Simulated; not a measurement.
# Y3Ag3Mg3, r2SCAN: a self-consistent calculation at fixed positions

Program: an electronic-structure code (development build), plane waves with its own PAW datasets. The cell is a known structure type with other elements put in, at an estimated volume, with no exact symmetry. It was generated, and needn't be a real material.

## Input

Lengths are in Å, energies in eV and positions fractional. Keys for the starting density, mixing and convergence are left out.

```yaml
crystal:
  lattice:
    - [3.85449587, 6.55348452, 0.01579698]
    - [-3.58956705, 6.40052725, -0.04430431]
    - [0.03246326, -0.0088902, 4.26684503]
  atoms:
    - { symbol: "Y", position: [0.56053, 0.44889, 0.510928] }
    - { symbol: "Y", position: [0.367534, 0.030568, 0.492544] }
    - { symbol: "Y", position: [0.017467, 0.552033, 0.4806] }
    - { symbol: Ag, position: [0.32906, 0.312326, 0.986615] }
    - { symbol: Ag, position: [0.654891, 0.700961, 0.008836] }
    - { symbol: Ag, position: [0.020133, 0.988809, 0.551057] }
    - { symbol: Mg, position: [0.247328, 0.697518, 0.013288] }
    - { symbol: Mg, position: [0.726299, 0.011141, 0.972555] }
    - { symbol: Mg, position: [0.974592, 0.252068, 0.037367] }
kpoints:
  mp_grid: { grid: [3, 3, 4], shift: [0.5, 0.0, 0.5] }
magnetization:
  spin_polarized: false
scf:
  occupations: { method: fermi_dirac }
  lower_state_search: "off"
hamiltonian:
  pseudopotentials: { kind: paw }
  xc: r2scan
basis:
  ecutwfc: 500
```

## Result

- Free energy: -40171.7355 eV per cell, -4463.5262 eV per atom (its zero depends on the PAW datasets)
- Energy extrapolated to zero smearing: -40171.6095 eV per cell
- Valence electrons: 120
- k-points at the start of the run: 18
- Spin: not polarised

Electrons near each atom are the smooth valence density's integral over a sphere (radii in Å: Y 1.40, Ag 1.40, Mg 1.40). The spheres may overlap, only waves up to 11 Å⁻¹ are summed, and the values aren't ionic charges.

| Atom | Electrons |
|---|---|
| Y 1 | 8.77 |
| Y 2 | 8.85 |
| Y 3 | 8.81 |
| Ag 4 | 18.35 |
| Ag 5 | 18.18 |
| Ag 6 | 18.18 |
| Mg 7 | 9.08 |
| Mg 8 | 8.99 |
| Mg 9 | 9.03 |

Long-wave Fourier components of the smooth valence density, as its integral over the cell times exp(-iG·r), in electrons:

| h k l | d, Å | Re | Im |
|---|---|---|---|
| 1 0 0 | 6.567 | 1.43 | -6.13 |
| 1 1 0 | 6.473 | -1.60 | -0.12 |
| 0 1 0 | 6.338 | 3.11 | -1.09 |
| 0 0 1 | 4.266 | 18.6 | 3.39 |
| 2 1 0 | 3.801 | 29.9 | -4.82 |
| 1 -1 0 | 3.719 | 27.2 | 6.41 |
| 1 2 0 | 3.668 | 21.6 | 3.19 |
| 1 0 1 | 3.597 | -17.8 | 6.42 |
| 1 1 -1 | 3.570 | -14.9 | 0.18 |
| 0 1 -1 | 3.566 | -13.2 | -5.92 |
| 1 0 -1 | 3.559 | -17.9 | 3.60 |
| 1 1 1 | 3.554 | -22.9 | 9.33 |
| 0 1 1 | 3.514 | -11.6 | 5.68 |
| 2 0 0 | 3.284 | 2.46 | -4.18 |

This state isn't known to be the ground state.
